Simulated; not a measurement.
# Mn4Ge4Er4, r2SCAN: a self-consistent calculation at fixed positions

Program: an electronic-structure code (development build), plane waves with its own PAW datasets. The cell is strained, with displaced atoms. It was generated, and needn't be a real material.

## Input

Lengths are in Å, energies in eV and positions fractional. Keys for the starting density, mixing and convergence are left out.

```yaml
crystal:
  lattice:
    - [7.014048, 0.014472, 0.066994]
    - [0.008459, 4.05266, 0.013231]
    - [0.077669, 0.026244, 8.025046]
  atoms:
    - { symbol: Mn, position: [0.136181, 0.248291, 0.062186] }
    - { symbol: Mn, position: [0.368225, 0.751621, 0.561513] }
    - { symbol: Mn, position: [0.639836, 0.26581, 0.44722] }
    - { symbol: Mn, position: [0.864789, 0.746477, 0.940563] }
    - { symbol: Ge, position: [0.270899, 0.245702, 0.376398] }
    - { symbol: Ge, position: [0.219898, 0.740904, 0.879856] }
    - { symbol: Ge, position: [0.781902, 0.253567, 0.135569] }
    - { symbol: Ge, position: [0.731833, 0.748805, 0.630849] }
    - { symbol: Er, position: [0.034279, 0.255658, 0.670737] }
    - { symbol: Er, position: [0.469737, 0.768049, 0.182596] }
    - { symbol: Er, position: [0.532506, 0.259933, 0.830305] }
    - { symbol: Er, position: [0.980481, 0.748415, 0.314798] }
kpoints:
  mp_grid: { grid: [3, 5, 3], shift: [0.0, 0.5, 0.5] }
magnetization:
  spin_polarized: false
scf:
  occupations: { method: fermi_dirac }
  lower_state_search: standard
hamiltonian:
  pseudopotentials: { kind: paw }
  xc: r2scan
basis:
  ecutwfc: 500
```

## Result

- Free energy: -81214.7598 eV per cell, -6767.8966 eV per atom (its zero depends on the PAW datasets)
- Energy extrapolated to zero smearing: -81213.8341 eV per cell
- Valence electrons: 204
- k-points at the start of the run: 23
- Spin: not polarised

Electrons near each atom are the smooth valence density's integral over a sphere (radii in Å: Mn 1.40, Ge 1.40, Er 1.40). The spheres may overlap, only waves up to 11 Å⁻¹ are summed, and the values aren't ionic charges.

| Atom | Electrons |
|---|---|
| Mn 1 | 14.43 |
| Mn 2 | 14.36 |
| Mn 3 | 14.36 |
| Mn 4 | 14.38 |
| Ge 5 | 13.17 |
| Ge 6 | 13.16 |
| Ge 7 | 13.17 |
| Ge 8 | 13.14 |
| Er 9 | 20.00 |
| Er 10 | 19.98 |
| Er 11 | 19.97 |
| Er 12 | 20.03 |

Long-wave Fourier components of the smooth valence density, as its integral over the cell times exp(-iG·r), in electrons:

| h k l | d, Å | Re | Im |
|---|---|---|---|
| 0 0 1 | 8.024 | 0.10 | -1.53 |
| 1 0 0 | 7.013 | 2.04 | -1.15 |
| 1 0 1 | 5.331 | 3.56 | -0.86 |
| 1 0 -1 | 5.231 | 6.62 | 1.51 |
| 0 1 0 | 4.053 | -1.82 | -0.03 |
| 0 0 2 | 4.012 | -7.00 | -1.45 |
| 0 1 1 | 3.627 | 11.0 | -1.71 |
| 0 1 -1 | 3.608 | -9.59 | 4.60 |
| 1 1 0 | 3.515 | -0.59 | -1.77 |
| 1 0 2 | 3.511 | 8.06 | -3.70 |
| 2 0 0 | 3.506 | 13.0 | -2.45 |
| 1 -1 0 | 3.503 | -1.71 | -1.60 |
| 1 0 -2 | 3.454 | -10.3 | 1.45 |
| 1 1 1 | 3.238 | -0.73 | 3.43 |

This state isn't known to be the ground state.
